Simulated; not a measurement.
# Ni2Ce4Si4, r2SCAN: a self-consistent calculation at fixed positions

Program: an electronic-structure code (development build), plane waves with its own PAW datasets. The cell is a known structure type with other elements put in, at an estimated volume. It was generated, and needn't be a real material.

## Input

Lengths are in Å, energies in eV and positions fractional. Keys for the starting density, mixing and convergence are left out.

```yaml
crystal:
  lattice:
    - [7.21121063, 0.0, 0.0]
    - [0.0, 7.21121063, 0.0]
    - [0.0, 0.0, 4.23338538]
  atoms:
    - { symbol: Ni, position: [0.0, 0.0, 0.0], spin: 2.0 }
    - { symbol: Ni, position: [0.5, 0.5, 0.0], spin: -2.0 }
    - { symbol: Ce, position: [0.1782, 0.6782, 0.5], spin: 1.0 }
    - { symbol: Ce, position: [0.3218, 0.1782, 0.5], spin: -1.0 }
    - { symbol: Ce, position: [0.8218, 0.3218, 0.5], spin: 1.0 }
    - { symbol: Ce, position: [0.6782, 0.8218, 0.5], spin: -1.0 }
    - { symbol: Si, position: [0.38163, 0.88163, 0.0], spin: 0.0 }
    - { symbol: Si, position: [0.11837, 0.38163, 0.0], spin: 0.0 }
    - { symbol: Si, position: [0.61837, 0.11837, 0.0], spin: 0.0 }
    - { symbol: Si, position: [0.88163, 0.61837, 0.0], spin: 0.0 }
kpoints:
  mp_grid: { grid: [3, 3, 4], shift: [0.0, 0.0, 0.0] }
magnetization:
  spin_polarized: true
scf:
  occupations: { method: fermi_dirac }
hamiltonian:
  pseudopotentials: { kind: paw }
  xc: r2scan
basis:
  ecutwfc: 500
```

## Result

- Free energy: -40610.3613 eV per cell, -4061.0361 eV per atom (its zero depends on the PAW datasets)
- Energy extrapolated to zero smearing: -40610.1649 eV per cell
- Valence electrons: 100
- k-points at the start of the run: 19 (the crystal's symmetry wasn't imposed)
- Spin: collinear
- Total spin moment of the cell: about 0.0 μB

Electrons near each atom are the smooth valence density's integral over a sphere (radii in Å: Ni 1.38, Ce 1.40, Si 1.40). The spheres may overlap, only waves up to 11 Å⁻¹ are summed, and the values aren't ionic charges. The spin moments are the program's own, from other spheres that don't overlap.

| Atom | Electrons | Spin moment, μB |
|---|---|---|
| Ni 1 | 17.18 | 0.78 |
| Ni 2 | 17.18 | -0.77 |
| Ce 3 | 9.33 | 0.77 |
| Ce 4 | 9.33 | -0.77 |
| Ce 5 | 9.33 | 0.77 |
| Ce 6 | 9.33 | -0.77 |
| Si 7 | 3.42 | 0.01 |
| Si 8 | 3.42 | -0.01 |
| Si 9 | 3.42 | 0.01 |
| Si 10 | 3.42 | -0.01 |

Long-wave Fourier components of the smooth valence density, as its integral over the cell times exp(-iG·r), in electrons:

| h k l | d, Å | Re | Im |
|---|---|---|---|
| 1 1 0 | 5.099 | 20.3 | 0.00 |
| 1 -1 0 | 5.099 | 20.3 | 0.00 |
| 0 0 1 | 4.233 | 11.1 | 0.00 |
| 0 2 0 | 3.606 | 15.3 | 0.00 |
| 2 0 0 | 3.606 | 15.3 | 0.00 |
| 1 1 1 | 3.257 | 29.3 | 0.00 |
| 1 1 -1 | 3.257 | 29.3 | 0.00 |
| 1 -1 1 | 3.257 | 29.3 | 0.00 |
| 1 -1 -1 | 3.257 | 29.3 | 0.00 |
| 1 2 0 | 3.225 | -10.6 | 0.00 |
| 1 -2 0 | 3.225 | 10.6 | 0.00 |
| 2 1 0 | 3.225 | 10.6 | 0.00 |
| 2 -1 0 | 3.225 | -10.6 | 0.00 |
| 0 2 1 | 2.745 | 35.7 | 0.00 |

This state isn't known to be the ground state. An open f shell has many self-consistent states, and a run often ends in a higher one.
